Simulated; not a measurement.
# FeO3Ba, PBEsol +U: a self-consistent calculation at fixed positions

Program: an electronic-structure code (development build), plane waves with its own PAW datasets. The cell is a known structure type with other elements put in, at an estimated volume. It was generated, and needn't be a real material.

## Input

Lengths are in Å, energies in eV and positions fractional. Keys for the starting density, mixing and convergence are left out.

```yaml
crystal:
  lattice:
    - [3.83464766, 0.0, 0.0]
    - [0.0, 3.83464766, 0.0]
    - [0.0, 0.0, 3.83464766]
  atoms:
    - { symbol: Fe, position: [0.0, 0.0, 0.0], spin: 4.0 }
    - { symbol: O, position: [0.5, 0.0, 0.0] }
    - { symbol: O, position: [0.0, 0.5, 0.0] }
    - { symbol: O, position: [0.0, 0.0, 0.5] }
    - { symbol: Ba, position: [0.5, 0.5, 0.5] }
kpoints:
  mp_grid: { grid: [5, 5, 5], shift: [0.0, 0.0, 0.0] }
magnetization:
  spin_polarized: true
scf:
  occupations: { method: fermi_dirac, width: 0.0302 }
hamiltonian:
  pseudopotentials: { kind: paw }
  xc: pbesol
  hubbard:
    projectors: all-electron-ortho-atomic
    sites: [{ species: Fe, l: d, u_eff: 4.71 }]
basis:
  ecutwfc: 420
```

## Result

- Free energy: -11993.2720 eV per cell, -2398.6544 eV per atom (its zero depends on the PAW datasets)
- Energy extrapolated to zero smearing: -11993.2703 eV per cell
- Valence electrons: 44
- k-points at the start of the run: 10
- Spin: collinear
- Total spin moment of the cell: about 4.0 μB

Electrons near each atom are the smooth valence density's integral over a sphere (radii in Å: Fe 1.40, O 0.95, Ba 1.40). The spheres may overlap, only waves up to 11 Å⁻¹ are summed, and the values aren't ionic charges. The spin moments are the program's own, from other spheres that don't overlap.

| Atom | Electrons | Spin moment, μB |
|---|---|---|
| Fe 1 | 16.65 | 3.44 |
| O 2 | 5.70 | 0.05 |
| O 3 | 5.70 | 0.05 |
| O 4 | 5.70 | 0.05 |
| Ba 5 | 7.52 | 0.01 |

Eigenvalues of the Hubbard occupation matrices (spin up; spin down):

- Fe 1 3d: 0.89 0.89 1.00 1.00 1.00; 0.18 0.18 0.18 0.29 0.29

Long-wave Fourier components of the smooth valence density, as its integral over the cell times exp(-iG·r), in electrons:

| h k l | d, Å | Re | Im |
|---|---|---|---|
| 0 0 1 | 3.835 | 12.5 | 0.00 |
| 0 1 0 | 3.835 | 12.5 | 0.00 |
| 1 0 0 | 3.835 | 12.5 | 0.00 |
| 0 1 1 | 2.712 | 9.08 | 0.00 |
| 0 1 -1 | 2.712 | 9.08 | 0.00 |
| 1 0 1 | 2.712 | 9.08 | 0.00 |
| 1 0 -1 | 2.712 | 9.08 | 0.00 |
| 1 1 0 | 2.712 | 9.08 | 0.00 |
| 1 -1 0 | 2.712 | 9.08 | 0.00 |
| 1 1 1 | 2.214 | -2.75 | 0.00 |
| 1 1 -1 | 2.214 | -2.75 | 0.00 |
| 1 -1 1 | 2.214 | -2.75 | 0.00 |
| 1 -1 -1 | 2.214 | -2.75 | 0.00 |
| 0 0 2 | 1.917 | 17.1 | 0.00 |

This state isn't known to be the ground state.
